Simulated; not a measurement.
# Tl3Pd3Gd3, PBE: a self-consistent calculation at fixed positions

Program: an electronic-structure code (development build), plane waves with its own PAW datasets. The cell is strained, with displaced atoms. It was generated, and needn't be a real material.

## Input

Lengths are in Å, energies in eV and positions fractional. Keys for the starting density, mixing and convergence are left out.

```yaml
crystal:
  lattice:
    - [3.645675, 6.393833, 0.187045]
    - [-3.900076, 6.540711, 0.223961]
    - [-0.018097, 0.116325, 4.000663]
  atoms:
    - { symbol: Tl, position: [0.242446, 0.730456, 0.008035] }
    - { symbol: Tl, position: [0.75113, 0.993586, 0.024154] }
    - { symbol: Tl, position: [0.992958, 0.258715, 0.990608] }
    - { symbol: Pd, position: [0.985125, 0.025301, 0.52618] }
    - { symbol: Pd, position: [0.332021, 0.330785, 0.042638] }
    - { symbol: Pd, position: [0.661303, 0.662719, 0.961272] }
    - { symbol: Gd, position: [0.607544, 0.436512, 0.502838] }
    - { symbol: Gd, position: [0.428664, 0.971306, 0.491815] }
    - { symbol: Gd, position: [0.03616, 0.556533, 0.563213] }
kpoints:
  mp_grid: { grid: [3, 3, 5], shift: [0.5, 0.0, 0.0] }
magnetization:
  spin_polarized: false
scf:
  occupations: { method: fermi_dirac }
  lower_state_search: "off"
hamiltonian:
  pseudopotentials: { kind: paw }
  xc: pbe
basis:
  ecutwfc: 420
```

## Result

- Free energy: -83231.1016 eV per cell, -9247.9002 eV per atom (its zero depends on the PAW datasets)
- Energy extrapolated to zero smearing: -83229.8311 eV per cell
- Valence electrons: 147
- k-points at the start of the run: 23
- Spin: not polarised

Electrons near each atom are the smooth valence density's integral over a sphere (radii in Å: Tl 1.40, Pd 1.40, Gd 1.40). The spheres may overlap, only waves up to 11 Å⁻¹ are summed, and the values aren't ionic charges.

| Atom | Electrons |
|---|---|
| Tl 1 | 11.49 |
| Tl 2 | 11.47 |
| Tl 3 | 11.56 |
| Pd 4 | 17.45 |
| Pd 5 | 17.38 |
| Pd 6 | 17.47 |
| Gd 7 | 15.95 |
| Gd 8 | 15.90 |
| Gd 9 | 15.96 |

Long-wave Fourier components of the smooth valence density, as its integral over the cell times exp(-iG·r), in electrons:

| h k l | d, Å | Re | Im |
|---|---|---|---|
| 0 1 0 | 6.624 | -4.89 | -0.36 |
| 1 1 0 | 6.455 | 0.29 | -4.71 |
| 1 0 0 | 6.405 | 0.26 | 1.15 |
| 0 0 1 | 3.995 | 2.20 | 5.26 |
| 1 2 0 | 3.801 | 15.2 | -4.63 |
| 1 -1 0 | 3.771 | 12.9 | 5.30 |
| 2 1 0 | 3.677 | 24.1 | 15.0 |
| 1 1 1 | 3.493 | -5.37 | 4.75 |
| 0 1 1 | 3.479 | -15.2 | -3.35 |
| 1 0 1 | 3.426 | -12.3 | 6.43 |
| 0 1 -1 | 3.365 | -3.54 | 4.83 |
| 1 0 -1 | 3.354 | -3.54 | -8.23 |
| 0 2 0 | 3.312 | 19.5 | -0.09 |
| 1 1 -1 | 3.308 | -14.7 | 6.44 |

This state isn't known to be the ground state.
